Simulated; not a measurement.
# HfLi2F6, a composed functional: a self-consistent calculation at fixed positions

Program: an electronic-structure code (development build), plane waves with its own PAW datasets. The cell matches entry 4331655 of the Crystallography Open Database, at 1.006 times its volume per atom.

## Input

Lengths are in Å, energies in eV and positions fractional. Keys for the starting density, mixing and convergence are left out.

```yaml
crystal:
  lattice:
    - [2.49221, 4.316632, 0.0]
    - [-2.49221, 4.316632, 0.0]
    - [0.0, 0.0, 4.653883]
  atoms:
    - { symbol: Hf, position: [0.0, 0.0, 0.0] }
    - { symbol: Li, position: [0.3333, 0.3334, 0.5] }
    - { symbol: Li, position: [0.6667, 0.6666, 0.5] }
    - { symbol: F, position: [0.0, 0.3278, 0.2554] }
    - { symbol: F, position: [0.6722, 0.0, 0.2554] }
    - { symbol: F, position: [0.3278, 0.6722, 0.2554] }
    - { symbol: F, position: [0.6722, 0.3278, 0.7446] }
    - { symbol: F, position: [0.3278, 0.0, 0.7446] }
    - { symbol: F, position: [0.0, 0.6722, 0.7446] }
kpoints:
  mp_grid: { grid: [3, 3, 2], shift: [0, 0, 0] }
magnetization:
  spin_polarized: false
scf:
  occupations: { method: fermi_dirac }
hamiltonian:
  pseudopotentials: { kind: paw }
  xc: { preset: r2scan0, exx: 0.394 }
basis:
  ecutwfc: 500
```

## Result

The hybrid ran on the mesh above. Its free energy and density were then corrected to a 4×4×4 mesh, by adding the change that an r2SCAN run showed between the two meshes.

- Free energy: -21007.3066 eV per cell, -2334.1452 eV per atom (its zero depends on the PAW datasets)
- Valence electrons: 74
- k-points at the start of the run: 8
- Spin: not polarised

Electrons near each atom are the smooth valence density's integral over a sphere (radii in Å: Hf 1.40, Li 1.40, F 0.96). The spheres may overlap, only waves up to 11 Å⁻¹ are summed, and the values aren't ionic charges.

| Atom | Electrons |
|---|---|
| Hf 1 | 24.22 |
| Li 2 | 3.39 |
| Li 3 | 3.39 |
| F 4 | 6.82 |
| F 5 | 6.82 |
| F 6 | 6.82 |
| F 7 | 6.82 |
| F 8 | 6.82 |
| F 9 | 6.82 |

Long-wave Fourier components of the smooth valence density, as its integral over the cell times exp(-iG·r), in electrons:

| h k l | d, Å | Re | Im |
|---|---|---|---|
| 0 0 1 | 4.654 | 15.3 | 0.00 |
| 0 1 0 | 4.317 | 19.1 | 0.00 |
| 1 0 0 | 4.317 | 19.1 | 0.00 |
| 1 1 0 | 4.317 | 19.1 | 0.00 |
| 0 1 1 | 3.165 | 19.6 | 0.00 |
| 0 1 -1 | 3.165 | 19.6 | 0.00 |
| 1 0 1 | 3.165 | 19.6 | 0.00 |
| 1 0 -1 | 3.165 | 19.6 | 0.00 |
| 1 1 1 | 3.165 | 19.6 | 0.00 |
| 1 1 -1 | 3.165 | 19.6 | 0.00 |
| 1 2 0 | 2.492 | 3.73 | 0.00 |
| 1 -1 0 | 2.492 | 3.73 | 0.00 |
| 2 1 0 | 2.492 | 3.73 | 0.00 |
| 0 0 2 | 2.327 | -10.5 | 0.00 |

This state isn't known to be the ground state.
